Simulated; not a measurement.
# BaSb2O6, r2SCAN: a self-consistent calculation at fixed positions

Program: an electronic-structure code (development build), plane waves with its own PAW datasets. The cell is a slab in vacuum. It was generated, and needn't be a real material.

## Input

Lengths are in Å, energies in eV and positions fractional. Keys for the starting density, mixing and convergence are left out.

```yaml
crystal:
  lattice:
    - [8.031789, 0.0, 0.0]
    - [1.864073, -5.08475, 0.0]
    - [0.0, 0.0, 19.86583802]
  atoms:
    - { symbol: Ba, position: [0.720462, 0.721233, 0.5359329] }
    - { symbol: Sb, position: [0.124559, 0.04989, 0.56133552] }
    - { symbol: Sb, position: [0.265607, 0.485605, 0.50909138] }
    - { symbol: O, position: [0.119406, 0.226933, 0.49287871] }
    - { symbol: O, position: [0.037748, 0.80195, 0.53028062] }
    - { symbol: O, position: [0.30962, 0.545474, 0.4278702] }
    - { symbol: O, position: [0.362957, 0.726189, 0.55468298] }
    - { symbol: O, position: [0.289082, 0.296681, 0.5721298] }
    - { symbol: O, position: [0.517172, 0.221314, 0.48186637] }
kpoints:
  mp_grid: { grid: [3, 4, 1], shift: [0.5, 0.5, 0.0] }
magnetization:
  spin_polarized: false
scf:
  occupations: { method: fermi_dirac, width: 0.0275 }
  lower_state_search: "off"
hamiltonian:
  pseudopotentials: { kind: paw }
  xc: r2scan
efield:
  axis: 3
  dipole_correction: true
basis:
  ecutwfc: 500
```

## Result

- Free energy: -22363.0132 eV per cell, -2484.7792 eV per atom (its zero depends on the PAW datasets)
- Energy extrapolated to zero smearing: -22363.0082 eV per cell
- Valence electrons: 76
- k-points at the start of the run: 6
- Spin: not polarised

Electrons near each atom are the smooth valence density's integral over a sphere (radii in Å: Ba 1.40, Sb 1.40, O 0.95). The spheres may overlap, only waves up to 11 Å⁻¹ are summed, and the values aren't ionic charges.

| Atom | Electrons |
|---|---|
| Ba 1 | 7.24 |
| Sb 2 | 14.46 |
| Sb 3 | 15.38 |
| O 4 | 6.00 |
| O 5 | 5.86 |
| O 6 | 5.68 |
| O 7 | 5.75 |
| O 8 | 6.07 |
| O 9 | 5.44 |

Long-wave Fourier components of the smooth valence density, as its integral over the cell times exp(-iG·r), in electrons:

| h k l | d, Å | Re | Im |
|---|---|---|---|
| 0 0 1 | 19.866 | -71.9 | 10.6 |
| 0 0 2 | 9.933 | 60.7 | -19.1 |
| 1 0 0 | 7.541 | 3.43 | -35.5 |
| 1 0 1 | 7.050 | 1.16 | 37.0 |
| 1 0 -1 | 7.050 | -7.65 | 29.5 |
| 0 0 3 | 6.622 | -44.9 | 24.1 |
| 1 0 2 | 6.006 | -5.19 | -33.7 |
| 1 0 -2 | 6.006 | 10.7 | -20.3 |
| 1 1 0 | 5.109 | 2.46 | 8.83 |
| 0 1 0 | 5.085 | -5.64 | -2.67 |
| 1 0 3 | 4.976 | 7.92 | 26.8 |
| 1 0 -3 | 4.976 | -12.2 | 9.90 |
| 0 0 4 | 4.966 | 28.2 | -25.3 |
| 1 1 1 | 4.948 | 2.90 | -9.40 |

This state isn't known to be the ground state.
